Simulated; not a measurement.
# Cu4S8LiCd3, a composed functional: a self-consistent calculation at fixed positions

Program: an electronic-structure code (development build), plane waves with its own PAW datasets. The cell is a crystal's, with a point defect. It was generated, and needn't be a real material.

## Input

Lengths are in Å, energies in eV and positions fractional. Keys for the starting density, mixing and convergence are left out.

```yaml
crystal:
  lattice:
    - [12.958026, -0.024404, -0.004783]
    - [-0.007222, 3.839048, -0.016956]
    - [-0.002237, -0.026793, 6.10483]
  atoms:
    - { symbol: Cu, position: [0.447612, 0.248894, 0.389548] }
    - { symbol: Cu, position: [0.053946, 0.745453, 0.889544] }
    - { symbol: Cu, position: [0.949117, 0.254307, 0.11483] }
    - { symbol: Cu, position: [0.55353, 0.758784, 0.608017] }
    - { symbol: S, position: [0.458069, 0.251214, 0.761087] }
    - { symbol: S, position: [0.033443, 0.753146, 0.260001] }
    - { symbol: S, position: [0.960376, 0.244549, 0.745713] }
    - { symbol: S, position: [0.534888, 0.75054, 0.24046] }
    - { symbol: Li, position: [0.136156, 0.265602, 0.49597] }
    - { symbol: Cd, position: [0.362377, 0.753564, 0.999061] }
    - { symbol: Cd, position: [0.633441, 0.248487, 0.008164] }
    - { symbol: Cd, position: [0.863671, 0.751, 0.503627] }
    - { symbol: S, position: [0.294335, 0.2525, 0.226505] }
    - { symbol: S, position: [0.206414, 0.750698, 0.731536] }
    - { symbol: S, position: [0.794432, 0.248063, 0.274618] }
    - { symbol: S, position: [0.703682, 0.761194, 0.76715] }
kpoints:
  mp_grid: { grid: [2, 5, 3], shift: [0.5, 0.0, 0.5] }
magnetization:
  spin_polarized: false
scf:
  occupations: { method: fermi_dirac }
  lower_state_search: "off"
hamiltonian:
  pseudopotentials: { kind: paw }
  xc: { exchange: { slater: 0.48, b88: 0.52 }, correlation: pbe }
basis:
  ecutwfc: 420
```

## Result

- Free energy: -58089.3918 eV per cell, -3630.5870 eV per atom (its zero depends on the PAW datasets)
- Energy extrapolated to zero smearing: -58089.1719 eV per cell
- Valence electrons: 187
- k-points at the start of the run: 15
- Spin: not polarised

Electrons near each atom are the smooth valence density's integral over a sphere (radii in Å: Cu 1.40, S 1.32, Li 1.40, Cd 1.40). The spheres may overlap, only waves up to 11 Å⁻¹ are summed, and the values aren't ionic charges.

| Atom | Electrons |
|---|---|
| Cu 1 | 18.77 |
| Cu 2 | 18.71 |
| Cu 3 | 18.79 |
| Cu 4 | 18.77 |
| S 5 | 5.31 |
| S 6 | 5.29 |
| S 7 | 5.29 |
| S 8 | 5.35 |
| Li 9 | 2.65 |
| Cd 10 | 18.79 |
| Cd 11 | 18.74 |
| Cd 12 | 18.77 |
| S 13 | 5.26 |
| S 14 | 5.19 |
| S 15 | 5.30 |
| S 16 | 5.32 |

Long-wave Fourier components of the smooth valence density, as its integral over the cell times exp(-iG·r), in electrons:

| h k l | d, Å | Re | Im |
|---|---|---|---|
| 1 0 0 | 12.958 | -11.0 | 11.9 |
| 2 0 0 | 6.479 | 48.9 | 15.1 |
| 0 0 1 | 6.105 | 14.9 | -0.96 |
| 1 0 -1 | 5.524 | 12.0 | -13.0 |
| 1 0 1 | 5.521 | 13.3 | -12.0 |
| 2 0 -1 | 4.445 | -27.9 | -13.2 |
| 2 0 1 | 4.441 | 24.4 | -15.3 |
| 3 0 0 | 4.319 | 12.0 | 8.43 |
| 0 1 0 | 3.839 | 0.92 | 13.2 |
| 1 -1 0 | 3.685 | -11.6 | -8.05 |
| 1 1 0 | 3.677 | 7.59 | 9.40 |
| 3 0 -1 | 3.527 | 64.5 | -5.61 |
| 3 0 1 | 3.525 | 65.7 | -7.65 |
| 2 -1 0 | 3.308 | -4.83 | 2.64 |

This state isn't known to be the ground state.
